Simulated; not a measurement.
# Ca2Si2Ni3Rh, a composed functional: a self-consistent calculation at fixed positions

Program: an electronic-structure code (development build), plane waves with its own PAW datasets. The cell is a crystal's, with a point defect. It was generated, and needn't be a real material.

## Input

Lengths are in Å, energies in eV and positions fractional. Keys for the starting density, mixing and convergence are left out.

```yaml
crystal:
  lattice:
    - [1.974696, 3.584245, -0.045595]
    - [-2.014636, 3.607304, -0.053534]
    - [0.019605, -0.141322, 9.928793]
  atoms:
    - { symbol: Ca, position: [0.339579, 0.251199, 0.279361] }
    - { symbol: Ca, position: [0.648348, 0.646453, 0.749455] }
    - { symbol: Si, position: [0.031147, 0.080999, 0.004185] }
    - { symbol: Si, position: [0.9753, 0.972018, 0.465765] }
    - { symbol: Ni, position: [0.358072, 0.302137, 0.977357] }
    - { symbol: Rh, position: [0.666306, 0.646947, 0.469596] }
    - { symbol: Ni, position: [0.427147, 0.284055, 0.544383] }
    - { symbol: Ni, position: [0.612574, 0.698531, 0.040648] }
kpoints:
  mp_grid: { grid: [5, 5, 2], shift: [0.5, 0.5, 0.0] }
magnetization:
  spin_polarized: false
scf:
  occupations: { method: fermi_dirac, width: 0.0413 }
  lower_state_search: "off"
hamiltonian:
  pseudopotentials: { kind: paw }
  xc: { exchange: r2scan, correlation: pbe }
basis:
  ecutwfc: 500
```

## Result

- Free energy: -28871.8343 eV per cell, -3608.9793 eV per atom (its zero depends on the PAW datasets)
- Energy extrapolated to zero smearing: -28871.8213 eV per cell
- Valence electrons: 99
- k-points at the start of the run: 26
- Spin: not polarised

Electrons near each atom are the smooth valence density's integral over a sphere (radii in Å: Ca 1.40, Si 1.40, Ni 1.38, Rh 1.40). The spheres may overlap, only waves up to 11 Å⁻¹ are summed, and the values aren't ionic charges.

| Atom | Electrons |
|---|---|
| Ca 1 | 8.52 |
| Ca 2 | 8.41 |
| Si 3 | 4.14 |
| Si 4 | 4.11 |
| Ni 5 | 18.05 |
| Rh 6 | 16.81 |
| Ni 7 | 18.16 |
| Ni 8 | 18.09 |

Long-wave Fourier components of the smooth valence density, as its integral over the cell times exp(-iG·r), in electrons:

| h k l | d, Å | Re | Im |
|---|---|---|---|
| 0 0 1 | 9.926 | -0.19 | -0.94 |
| 0 0 2 | 4.963 | 46.6 | -2.88 |
| 1 1 0 | 3.595 | -26.1 | -1.53 |
| 0 1 0 | 3.505 | -20.6 | -6.48 |
| 1 0 0 | 3.472 | -43.5 | 1.77 |
| 1 1 -1 | 3.410 | -2.57 | -8.99 |
| 1 1 1 | 3.350 | -6.14 | -2.52 |
| 0 1 -1 | 3.323 | 0.56 | 7.09 |
| 0 0 3 | 3.309 | 7.56 | -1.48 |
| 0 1 1 | 3.288 | 0.95 | 1.29 |
| 1 0 -1 | 3.288 | 1.61 | -3.77 |
| 1 0 1 | 3.267 | -3.04 | -7.14 |
| 1 1 -2 | 2.951 | -10.4 | 4.98 |
| 0 1 -2 | 2.886 | -12.6 | -4.49 |

This state isn't known to be the ground state.
